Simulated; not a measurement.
# Th2Te2O2, a composed functional: a self-consistent calculation at fixed positions

Program: an electronic-structure code (development build), plane waves with its own PAW datasets. The cell is strained, with displaced atoms. It was generated, and needn't be a real material.

## Input

Lengths are in Å, energies in eV and positions fractional. Keys for the starting density, mixing and convergence are left out.

```yaml
crystal:
  lattice:
    - [4.174136, -0.072284, -0.064591]
    - [-0.072284, 4.253539, 0.032294]
    - [-0.11811, 0.059053, 7.622561]
  atoms:
    - { symbol: Th, position: [0.225402, 0.241154, 0.167961] }
    - { symbol: Th, position: [0.743999, 0.750509, 0.826641] }
    - { symbol: Te, position: [0.239836, 0.248778, 0.636279] }
    - { symbol: Te, position: [0.746406, 0.768069, 0.3684] }
    - { symbol: O, position: [0.749045, 0.251171, 0.994397] }
    - { symbol: O, position: [0.252239, 0.751595, 0.000941] }
kpoints:
  mp_grid: { grid: [3, 3, 1], shift: [0, 0, 0] }
magnetization:
  spin_polarized: false
scf:
  occupations: { method: methfessel_paxton, width: 0.1141 }
hamiltonian:
  pseudopotentials: { kind: paw }
  xc: { preset: r2scan0, exx: 0.315 }
basis:
  ecutwfc: 500
```

## Result

The hybrid ran on the mesh above. Its free energy and density were then corrected to a 4×4×3 mesh, by adding the change that an r2SCAN run showed between the two meshes.

- Free energy: -41618.8843 eV per cell, -6936.4807 eV per atom (its zero depends on the PAW datasets)
- Valence electrons: 68
- k-points at the start of the run: 5
- Spin: not polarised

Electrons near each atom are the smooth valence density's integral over a sphere (radii in Å: Th 1.40, Te 1.40, O 0.95). The spheres may overlap, only waves up to 11 Å⁻¹ are summed, and the values aren't ionic charges.

| Atom | Electrons |
|---|---|
| Th 1 | 8.34 |
| Th 2 | 8.34 |
| Te 3 | 14.27 |
| Te 4 | 14.26 |
| O 5 | 5.76 |
| O 6 | 5.75 |

Long-wave Fourier components of the smooth valence density, as its integral over the cell times exp(-iG·r), in electrons:

| h k l | d, Å | Re | Im |
|---|---|---|---|
| 0 0 1 | 7.619 | 1.35 | 0.61 |
| 0 1 0 | 4.251 | 1.86 | -0.07 |
| 1 0 0 | 4.171 | 1.10 | 0.09 |
| 0 0 2 | 3.810 | 1.50 | 0.18 |
| 0 1 1 | 3.736 | 6.65 | -1.48 |
| 1 0 -1 | 3.707 | -7.15 | -0.21 |
| 0 1 -1 | 3.690 | -8.16 | 0.77 |
| 1 0 1 | 3.612 | 7.06 | -0.54 |
| 1 -1 0 | 3.029 | 17.3 | 2.32 |
| 1 1 0 | 2.928 | -16.4 | -0.81 |
| 0 1 2 | 2.858 | -23.4 | 1.14 |
| 1 0 -2 | 2.857 | 23.6 | 1.62 |
| 1 -1 -1 | 2.847 | -18.2 | -1.13 |
| 0 1 -2 | 2.817 | 22.6 | -0.45 |

This state isn't known to be the ground state.
